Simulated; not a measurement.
# Ru2Si2U, r2SCAN: a self-consistent calculation at fixed positions

Program: an electronic-structure code (development build), plane waves with its own PAW datasets. The cell matches entry 1539563 of the Crystallography Open Database, at 1.043 times its volume per atom.

## Input

Lengths are in Å, energies in eV and positions fractional. Keys for the starting density, mixing and convergence are left out.

```yaml
crystal:
  lattice:
    - [-2.12752444, 2.12752444, 4.94106904]
    - [2.12752444, -2.12752444, 4.94106904]
    - [2.12752444, 2.12752444, -4.94106904]
  atoms:
    - { symbol: Ru, position: [0.75, 0.25, 0.5] }
    - { symbol: Ru, position: [0.25, 0.75, 0.5] }
    - { symbol: Si, position: [0.371, 0.371, 0.0] }
    - { symbol: Si, position: [0.629, 0.629, 0.0] }
    - { symbol: U, position: [0.0, 0.0, 0.0] }
kpoints:
  mp_grid: { grid: [5, 5, 6], shift: [0.5, 0.5, 0.5] }
magnetization:
  spin_polarized: true
scf:
  occupations: { method: fermi_dirac }
hamiltonian:
  pseudopotentials: { kind: paw }
  xc: r2scan
basis:
  ecutwfc: 500
```

## Result

- Free energy: -27162.5284 eV per cell, -5432.5057 eV per atom (its zero depends on the PAW datasets)
- Energy extrapolated to zero smearing: -27162.4809 eV per cell
- Valence electrons: 54
- k-points at the start of the run: 45
- Spin: collinear
- Total spin moment of the cell: about 2.4 μB

Electrons near each atom are the smooth valence density's integral over a sphere (radii in Å: Ru 1.40, Si 1.40, U 1.40). The spheres may overlap, only waves up to 11 Å⁻¹ are summed, and the values aren't ionic charges. The spin moments are the program's own, from other spheres that don't overlap.

| Atom | Electrons | Spin moment, μB |
|---|---|---|
| Ru 1 | 15.35 | -0.14 |
| Ru 2 | 15.35 | -0.14 |
| Si 3 | 3.78 | -0.01 |
| Si 4 | 3.78 | -0.01 |
| U 5 | 10.76 | 2.39 |

Long-wave Fourier components of the smooth valence density, as the integral over the cell of the density times exp(-iG·r), in electrons:

| h k l | d, Å | Re | Im |
|---|---|---|---|
| 1 1 -1 | 4.941 | -17.1 | 0.00 |
| 0 1 0 | 3.908 | 5.16 | 0.00 |
| 0 1 -1 | 3.908 | 5.16 | 0.00 |
| 1 0 0 | 3.908 | 5.16 | 0.00 |
| 1 0 -1 | 3.908 | 5.16 | 0.00 |
| 0 0 1 | 3.009 | -11.8 | 0.00 |
| 1 -1 0 | 3.009 | -11.8 | 0.00 |
| 1 2 -2 | 2.605 | 5.20 | 0.00 |
| 1 2 -1 | 2.605 | 5.20 | 0.00 |
| 2 1 -2 | 2.605 | 5.20 | 0.00 |
| 2 1 -1 | 2.605 | 5.20 | 0.00 |
| 0 2 -1 | 2.570 | 20.4 | 0.00 |
| 1 1 0 | 2.570 | 20.4 | 0.00 |
| 1 1 -2 | 2.570 | 20.4 | 0.00 |

This state isn't known to be the ground state. An open f shell has many self-consistent states, and a run often ends in a higher one.
